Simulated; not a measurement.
# Sr6P8, a composed functional: a self-consistent calculation at fixed positions

Program: an electronic-structure code (development build), plane waves with its own PAW datasets. The cell is disordered. It was generated, and needn't be a real material.

## Input

Lengths are in Å, energies in eV and positions fractional. Keys for the starting density, mixing and convergence are left out.

```yaml
crystal:
  lattice:
    - [6.293726, -1.364252, 2.191154]
    - [1.367736, 8.650295, -1.794326]
    - [0.881258, 0.442732, 6.772406]
  atoms:
    - { symbol: Sr, position: [0.796812, 0.648746, 0.473899] }
    - { symbol: Sr, position: [0.815972, 0.023116, 0.714344] }
    - { symbol: P, position: [0.433106, 0.395507, 0.055014] }
    - { symbol: P, position: [0.548244, 0.666276, 0.062909] }
    - { symbol: P, position: [0.745613, 0.408156, 0.148698] }
    - { symbol: P, position: [0.937623, 0.356519, 0.754486] }
    - { symbol: Sr, position: [0.497769, 0.291581, 0.598189] }
    - { symbol: Sr, position: [0.249396, 0.072444, 0.057607] }
    - { symbol: Sr, position: [0.682303, 0.956373, 0.260594] }
    - { symbol: Sr, position: [0.11553, 0.74423, 0.776749] }
    - { symbol: P, position: [0.142601, 0.463819, 0.966332] }
    - { symbol: P, position: [0.242073, 0.814268, 0.307386] }
    - { symbol: P, position: [0.981906, 0.333462, 0.304458] }
    - { symbol: P, position: [0.233376, 0.483345, 0.437228] }
kpoints:
  mp_grid: { grid: [3, 2, 3], shift: [0.5, 0.0, 0.5] }
magnetization:
  spin_polarized: false
scf:
  occupations: { method: fermi_dirac }
  lower_state_search: "off"
hamiltonian:
  pseudopotentials: { kind: paw }
  xc:
    exchange: { pbe: { weight: 1.0, kappa: 0.605, mu: 0.2234 } }
    correlation: pbe
basis:
  ecutwfc: 420
```

## Result

- Free energy: -27289.5090 eV per cell, -1949.2506 eV per atom (its zero depends on the PAW datasets)
- Energy extrapolated to zero smearing: -27289.3574 eV per cell
- Valence electrons: 100
- k-points at the start of the run: 10
- Spin: not polarised

Electrons near each atom are the smooth valence density's integral over a sphere (radii in Å: Sr 1.40, P 1.39). The spheres may overlap, only waves up to 11 Å⁻¹ are summed, and the values aren't ionic charges.

| Atom | Electrons |
|---|---|
| Sr 1 | 8.08 |
| Sr 2 | 8.07 |
| P 3 | 4.55 |
| P 4 | 4.26 |
| P 5 | 4.54 |
| P 6 | 4.38 |
| Sr 7 | 8.11 |
| Sr 8 | 8.11 |
| Sr 9 | 8.11 |
| Sr 10 | 8.07 |
| P 11 | 4.53 |
| P 12 | 4.37 |
| P 13 | 4.52 |
| P 14 | 4.40 |

Long-wave Fourier components of the smooth valence density, as its integral over the cell times exp(-iG·r), in electrons:

| h k l | d, Å | Re | Im |
|---|---|---|---|
| 0 1 0 | 8.854 | -4.15 | -1.33 |
| 0 0 1 | 6.178 | -0.58 | -2.14 |
| 1 0 0 | 6.140 | 3.44 | 3.16 |
| 1 0 1 | 5.704 | -0.19 | -3.68 |
| 0 1 -1 | 5.252 | 1.94 | -2.61 |
| 1 -1 0 | 5.234 | -0.58 | -2.13 |
| 1 -1 1 | 5.129 | 5.48 | -0.17 |
| 0 1 1 | 4.899 | 5.25 | -2.69 |
| 1 1 0 | 4.877 | -2.31 | 9.48 |
| 1 1 1 | 4.519 | -11.2 | -1.06 |
| 0 2 0 | 4.427 | 3.57 | 6.24 |
| 1 -2 1 | 3.758 | 2.84 | -6.27 |
| 0 2 -1 | 3.732 | 3.28 | 7.44 |
| 1 -2 0 | 3.727 | 0.04 | 7.48 |

This state isn't known to be the ground state.
